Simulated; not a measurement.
# SO4Zn, r2SCAN: a self-consistent calculation at fixed positions

Program: an electronic-structure code (development build), plane waves with its own PAW datasets. The cell is strained, with displaced atoms. It was generated, and needn't be a real material.

## Input

Lengths are in Å, energies in eV and positions fractional. Keys for the starting density, mixing and convergence are left out.

```yaml
crystal:
  lattice:
    - [0.0044, 3.534709, 3.57352]
    - [3.540368, 0.015846, 3.562074]
    - [3.558132, 3.541027, -0.001918]
  atoms:
    - { symbol: S, position: [0.993784, 0.019165, 0.003055] }
    - { symbol: O, position: [0.90859, 0.862305, 0.878998] }
    - { symbol: O, position: [0.889864, 0.887916, 0.340641] }
    - { symbol: O, position: [0.378021, 0.892897, 0.86868] }
    - { symbol: O, position: [0.878183, 0.374964, 0.883768] }
    - { symbol: Zn, position: [0.753332, 0.763625, 0.738828] }
kpoints:
  mp_grid: { grid: [5, 5, 5], shift: [0.5, 0.0, 0.0] }
magnetization:
  spin_polarized: false
scf:
  occupations: { method: fermi_dirac }
  lower_state_search: "off"
hamiltonian:
  pseudopotentials: { kind: paw }
  xc: r2scan
basis:
  ecutwfc: 500
```

## Result

- Free energy: -6498.6207 eV per cell, -1083.1035 eV per atom (its zero depends on the PAW datasets)
- Energy extrapolated to zero smearing: -6498.6207 eV per cell
- Valence electrons: 42
- k-points at the start of the run: 63
- Spin: not polarised

Electrons near each atom are the smooth valence density's integral over a sphere (radii in Å: S 1.32, O 0.95, Zn 1.40). The spheres may overlap, only waves up to 11 Å⁻¹ are summed, and the values aren't ionic charges.

| Atom | Electrons |
|---|---|
| S 1 | 10.17 |
| O 2 | 6.13 |
| O 3 | 6.29 |
| O 4 | 6.15 |
| O 5 | 6.23 |
| Zn 6 | 15.88 |

Long-wave Fourier components of the smooth valence density, as the integral over the cell of the density times exp(-iG·r), in electrons:

| h k l | d, Å | Re | Im |
|---|---|---|---|
| 0 0 1 | 4.107 | 11.1 | 16.0 |
| 1 1 1 | 4.105 | 10.5 | -17.1 |
| 1 0 0 | 4.098 | 11.9 | 15.8 |
| 0 1 0 | 4.080 | 11.9 | 16.0 |
| 1 1 0 | 3.569 | -5.41 | 0.64 |
| 0 1 1 | 3.547 | -5.75 | -0.14 |
| 1 0 1 | 3.530 | -3.96 | -0.53 |
| 1 0 -1 | 2.521 | 9.13 | 0.29 |
| 2 1 1 | 2.513 | 9.33 | 0.79 |
| 1 2 1 | 2.511 | 8.87 | -1.63 |
| 1 1 2 | 2.510 | 9.18 | -0.95 |
| 0 1 -1 | 2.506 | 9.01 | -0.57 |
| 1 -1 0 | 2.494 | 8.81 | -0.70 |
| 2 1 0 | 2.151 | -2.71 | -0.51 |

This state isn't known to be the ground state.
